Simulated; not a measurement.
# F2La2S2Se, a composed functional: a self-consistent calculation at fixed positions

Program: an electronic-structure code (development build), plane waves with its own PAW datasets. The cell is a crystal's, with a point defect. It was generated, and needn't be a real material.

## Input

Lengths are in Å, energies in eV and positions fractional. Keys for the starting density, mixing and convergence are left out.

```yaml
crystal:
  lattice:
    - [3.964123, 0.083423, 0.014164]
    - [0.083423, 4.244447, -0.006938]
    - [0.024436, -0.01197, 7.379875]
  atoms:
    - { symbol: F, position: [0.73872, 0.243921, 0.003618] }
    - { symbol: F, position: [0.249721, 0.738327, 0.994994] }
    - { symbol: La, position: [0.243188, 0.243215, 0.227843] }
    - { symbol: La, position: [0.748389, 0.735241, 0.77179] }
    - { symbol: S, position: [0.252083, 0.246427, 0.647153] }
    - { symbol: S, position: [0.773476, 0.751058, 0.349893] }
    - { symbol: Se, position: [0.715609, 0.321805, 0.494855] }
kpoints:
  mp_grid: { grid: [5, 4, 3], shift: [0.0, 0.0, 0.0] }
magnetization:
  spin_polarized: false
scf:
  occupations: { method: cold, width: 0.0353 }
  lower_state_search: "off"
hamiltonian:
  pseudopotentials: { kind: paw }
  xc: { exchange: r2scan, correlation: pbesol }
total_charge: 1
basis:
  ecutwfc: 500
```

## Result

- Free energy: -21494.1953 eV per cell, -3070.5993 eV per atom (its zero depends on the PAW datasets)
- Energy extrapolated to zero smearing: -21494.1952 eV per cell
- Valence electrons: 63
- k-points at the start of the run: 31
- Spin: not polarised

Electrons near each atom are the smooth valence density's integral over a sphere (radii in Å: F 0.96, La 1.40, S 1.32, Se 1.40). The spheres may overlap, only waves up to 11 Å⁻¹ are summed, and the values aren't ionic charges.

| Atom | Electrons |
|---|---|
| F 1 | 6.73 |
| F 2 | 6.72 |
| La 3 | 8.11 |
| La 4 | 8.10 |
| S 5 | 5.59 |
| S 6 | 5.61 |
| Se 7 | 15.77 |

Long-wave Fourier components of the smooth valence density, as its integral over the cell times exp(-iG·r), in electrons:

| h k l | d, Å | Re | Im |
|---|---|---|---|
| 0 0 1 | 7.380 | -5.06 | -0.49 |
| 0 1 0 | 4.242 | -6.08 | -11.6 |
| 1 0 0 | 3.962 | -2.42 | 12.3 |
| 0 0 2 | 3.690 | 11.8 | 0.86 |
| 0 1 -1 | 3.683 | 10.5 | 11.5 |
| 0 1 1 | 3.672 | -0.56 | 10.4 |
| 1 0 1 | 3.501 | -2.05 | -12.1 |
| 1 0 -1 | 3.480 | 5.76 | -10.9 |
| 1 1 0 | 2.956 | 8.53 | -1.90 |
| 1 -1 0 | 2.838 | -6.92 | -7.12 |
| 0 1 -2 | 2.789 | 1.71 | -8.93 |
| 0 1 2 | 2.779 | -10.6 | -9.68 |
| 1 1 1 | 2.747 | 2.59 | 2.87 |
| 1 1 -1 | 2.741 | 1.97 | 3.37 |

This state isn't known to be the ground state.
